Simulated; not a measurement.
# Ni2B2Hf, r2SCAN +U: a self-consistent calculation at fixed positions

Program: an electronic-structure code (development build), plane waves with its own PAW datasets. The cell is a known structure type with other elements put in, then strained and with its atoms displaced. It was generated, and needn't be a real material.

## Input

Lengths are in Å, energies in eV and positions fractional. Keys for the starting density, mixing and convergence are left out.

```yaml
crystal:
  lattice:
    - [0.032474, 3.45843, 0.053672]
    - [3.425105, 0.032474, 0.094186]
    - [1.607279, 1.67621, -4.341862]
  atoms:
    - { symbol: Ni, position: [0.775339, 0.317703, 0.503705] }
    - { symbol: Ni, position: [0.321882, 0.764728, 0.511591] }
    - { symbol: B, position: [0.358009, 0.332021, 0.260151] }
    - { symbol: B, position: [0.626241, 0.543928, 0.785146] }
    - { symbol: Hf, position: [0.027891, 0.983662, 0.001085] }
kpoints:
  mp_grid: { grid: [6, 6, 4], shift: [0.0, 0.0, 0.0] }
magnetization:
  spin_polarized: false
scf:
  occupations: { method: tetrahedron }
  lower_state_search: "off"
hamiltonian:
  pseudopotentials: { kind: paw }
  xc: r2scan
  hubbard:
    projectors: all-electron-ortho-atomic
    sites: [{ species: Ni, l: d, u_eff: 6.53 }]
basis:
  ecutwfc: 500
```

## Result

- Free energy: -27731.5561 eV per cell, -5546.3112 eV per atom (its zero depends on the PAW datasets)
- Valence electrons: 68
- k-points at the start of the run: 76
- Spin: not polarised

Electrons near each atom are the smooth valence density's integral over a sphere (radii in Å: Ni 1.38, B 1.15, Hf 1.40). The spheres may overlap, only waves up to 11 Å⁻¹ are summed, and the values aren't ionic charges.

| Atom | Electrons |
|---|---|
| Ni 1 | 18.85 |
| Ni 2 | 18.68 |
| B 3 | 3.00 |
| B 4 | 3.29 |
| Hf 5 | 23.99 |

Eigenvalues of the Hubbard occupation matrices (for one spin):

- Ni 1 3d: 0.85 0.86 0.90 0.92 0.94
- Ni 2 3d: 0.85 0.87 0.90 0.91 0.93

Long-wave Fourier components of the smooth valence density, as its integral over the cell times exp(-iG·r), in electrons:

| h k l | d, Å | Re | Im |
|---|---|---|---|
| 0 0 1 | 4.409 | -9.97 | 1.32 |
| 1 0 0 | 3.252 | 12.0 | -2.04 |
| 0 1 0 | 3.250 | 11.3 | 2.14 |
| 1 0 1 | 3.186 | 19.9 | -4.74 |
| 0 1 1 | 3.132 | 19.6 | -0.03 |
| 1 1 1 | 2.453 | -3.53 | 13.6 |
| 1 -1 0 | 2.410 | -7.40 | -3.54 |
| 0 1 -1 | 2.292 | 19.0 | 1.06 |
| 1 0 -1 | 2.274 | 17.5 | -2.83 |
| 1 0 2 | 2.206 | 9.90 | -0.95 |
| 0 0 2 | 2.205 | 34.8 | -2.00 |
| 1 1 0 | 2.201 | 32.7 | -13.2 |
| 0 1 2 | 2.172 | 11.6 | 2.24 |
| 1 -1 1 | 2.131 | 33.6 | -5.76 |

This state isn't known to be the ground state.
